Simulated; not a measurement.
# As4Nb5Rh4, PBE: a self-consistent calculation at fixed positions

Program: an electronic-structure code (development build), plane waves with its own PAW datasets. The cell is a known structure type with other elements put in, then strained and with its atoms displaced. It was generated, and needn't be a real material.

## Input

Lengths are in Å, energies in eV and positions fractional. Keys for the starting density, mixing and convergence are left out.

```yaml
crystal:
  lattice:
    - [0.019879, -0.00809, 3.772381]
    - [5.25785, -5.193448, 1.924766]
    - [5.216023, 5.1715, -1.86993]
  atoms:
    - { symbol: As, position: [0.169684, 0.831536, 0.307162] }
    - { symbol: As, position: [0.05238, 0.683006, 0.82694] }
    - { symbol: As, position: [0.734175, 0.161832, 0.691309] }
    - { symbol: As, position: [0.987279, 0.303225, 0.184324] }
    - { symbol: Nb, position: [0.393499, 0.937549, 0.683803] }
    - { symbol: Nb, position: [0.331522, 0.271618, 0.944296] }
    - { symbol: Nb, position: [0.564525, 0.064574, 0.297357] }
    - { symbol: Nb, position: [0.722748, 0.672521, 0.072587] }
    - { symbol: Rh, position: [0.13016, 0.291067, 0.514856] }
    - { symbol: Rh, position: [0.335951, 0.50771, 0.276828] }
    - { symbol: Rh, position: [0.900951, 0.696147, 0.487797] }
    - { symbol: Rh, position: [0.563801, 0.548356, 0.681207] }
    - { symbol: Nb, position: [0.953969, 0.002723, 0.992546] }
kpoints:
  mp_grid: { grid: [5, 3, 3], shift: [0.0, 0.5, 0.5] }
magnetization:
  spin_polarized: false
scf:
  occupations: { method: fermi_dirac }
  lower_state_search: "off"
hamiltonian:
  pseudopotentials: { kind: paw }
  xc: pbe
basis:
  ecutwfc: 420
```

## Result

- Free energy: -67801.0802 eV per cell, -5215.4677 eV per atom (its zero depends on the PAW datasets)
- Energy extrapolated to zero smearing: -67800.9174 eV per cell
- Valence electrons: 193
- k-points at the start of the run: 23
- Spin: not polarised

Electrons near each atom are the smooth valence density's integral over a sphere (radii in Å: As 1.40, Nb 1.40, Rh 1.40). The spheres may overlap, only waves up to 11 Å⁻¹ are summed, and the values aren't ionic charges.

| Atom | Electrons |
|---|---|
| As 1 | 14.83 |
| As 2 | 14.73 |
| As 3 | 14.79 |
| As 4 | 14.91 |
| Nb 5 | 11.47 |
| Nb 6 | 11.50 |
| Nb 7 | 11.51 |
| Nb 8 | 11.45 |
| Rh 9 | 16.45 |
| Rh 10 | 16.64 |
| Rh 11 | 16.58 |
| Rh 12 | 16.47 |
| Nb 13 | 11.71 |

Long-wave Fourier components of the smooth valence density, as its integral over the cell times exp(-iG·r), in electrons:

| h k l | d, Å | Re | Im |
|---|---|---|---|
| 0 1 0 | 7.380 | -10.0 | 3.34 |
| 0 0 1 | 7.349 | -13.6 | -2.48 |
| 0 1 1 | 5.237 | 4.31 | 0.12 |
| 0 1 -1 | 5.178 | 7.68 | -6.15 |
| 0 2 0 | 3.690 | -17.9 | -17.0 |
| 0 0 2 | 3.674 | -18.9 | -6.84 |
| 1 1 0 | 3.561 | -3.15 | 11.4 |
| 1 1 -1 | 3.549 | 5.87 | -1.41 |
| 1 0 0 | 3.540 | 15.3 | -7.45 |
| 1 0 -1 | 3.537 | 18.3 | 13.6 |
| 0 2 1 | 3.312 | 24.4 | -2.05 |
| 0 1 2 | 3.304 | -12.8 | 1.50 |
| 0 2 -1 | 3.283 | -17.4 | 0.33 |
| 0 1 -2 | 3.275 | 17.5 | -7.96 |

This state isn't known to be the ground state.
